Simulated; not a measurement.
# SrC2Zn3Nb, a composed functional: a self-consistent calculation at fixed positions

Program: an electronic-structure code (development build), plane waves with its own PAW datasets. The cell is a stack of two films. It was generated, and needn't be a real material.

## Input

Lengths are in Å, energies in eV and positions fractional. Keys for the starting density, mixing and convergence are left out.

```yaml
crystal:
  lattice:
    - [3.999806, -0.019485, -0.00473]
    - [-0.019485, 3.986003, 0.044806]
    - [-0.008982, 0.085078, 7.44421]
  atoms:
    - { symbol: Sr, position: [0.334687, 0.084824, 0.230195] }
    - { symbol: C, position: [0.837384, 0.580974, 0.310065] }
    - { symbol: C, position: [0.830414, 0.588323, 0.155984] }
    - { symbol: Zn, position: [0.018436, 0.615888, 0.607291] }
    - { symbol: Zn, position: [0.516597, 0.120402, 0.608327] }
    - { symbol: Zn, position: [0.526227, 0.622914, 0.853349] }
    - { symbol: Nb, position: [0.01204, 0.125436, 0.851145] }
kpoints:
  mp_grid: { grid: [5, 5, 3], shift: [0.0, 0.0, 0.0] }
magnetization:
  spin_polarized: false
scf:
  occupations: { method: tetrahedron }
  lower_state_search: "off"
hamiltonian:
  pseudopotentials: { kind: paw }
  xc: { exchange: { slater: 0.49, pbe: 0.51 }, correlation: lda }
basis:
  ecutwfc: 420
```

## Result

- Free energy: -18435.7143 eV per cell, -2633.6735 eV per atom (its zero depends on the PAW datasets)
- Valence electrons: 67
- k-points at the start of the run: 38
- Spin: not polarised

Electrons near each atom are the smooth valence density's integral over a sphere (radii in Å: Sr 1.40, C 1.06, Zn 1.40, Nb 1.40). The spheres may overlap, only waves up to 11 Å⁻¹ are summed, and the values aren't ionic charges.

| Atom | Electrons |
|---|---|
| Sr 1 | 8.11 |
| C 2 | 4.52 |
| C 3 | 4.48 |
| Zn 4 | 11.33 |
| Zn 5 | 11.33 |
| Zn 6 | 11.41 |
| Nb 7 | 11.28 |

Long-wave Fourier components of the smooth valence density, as its integral over the cell times exp(-iG·r), in electrons:

| h k l | d, Å | Re | Im |
|---|---|---|---|
| 0 0 1 | 7.443 | -2.08 | 17.4 |
| 1 0 0 | 4.000 | -0.87 | 0.68 |
| 0 1 0 | 3.985 | -0.76 | 0.19 |
| 0 0 2 | 3.721 | -9.82 | -3.43 |
| 0 1 1 | 3.547 | -0.98 | -0.61 |
| 1 0 -1 | 3.526 | 0.09 | 1.00 |
| 1 0 1 | 3.520 | -2.17 | -0.07 |
| 0 1 -1 | 3.481 | 0.31 | 1.91 |
| 1 -1 0 | 2.837 | -1.68 | -9.77 |
| 1 1 0 | 2.809 | -9.54 | -3.36 |
| 0 1 2 | 2.751 | -2.82 | -1.14 |
| 1 0 -2 | 2.728 | 2.45 | 2.60 |
| 1 0 2 | 2.721 | -0.16 | -0.58 |
| 0 1 -2 | 2.690 | 0.59 | 2.41 |

This state isn't known to be the ground state.
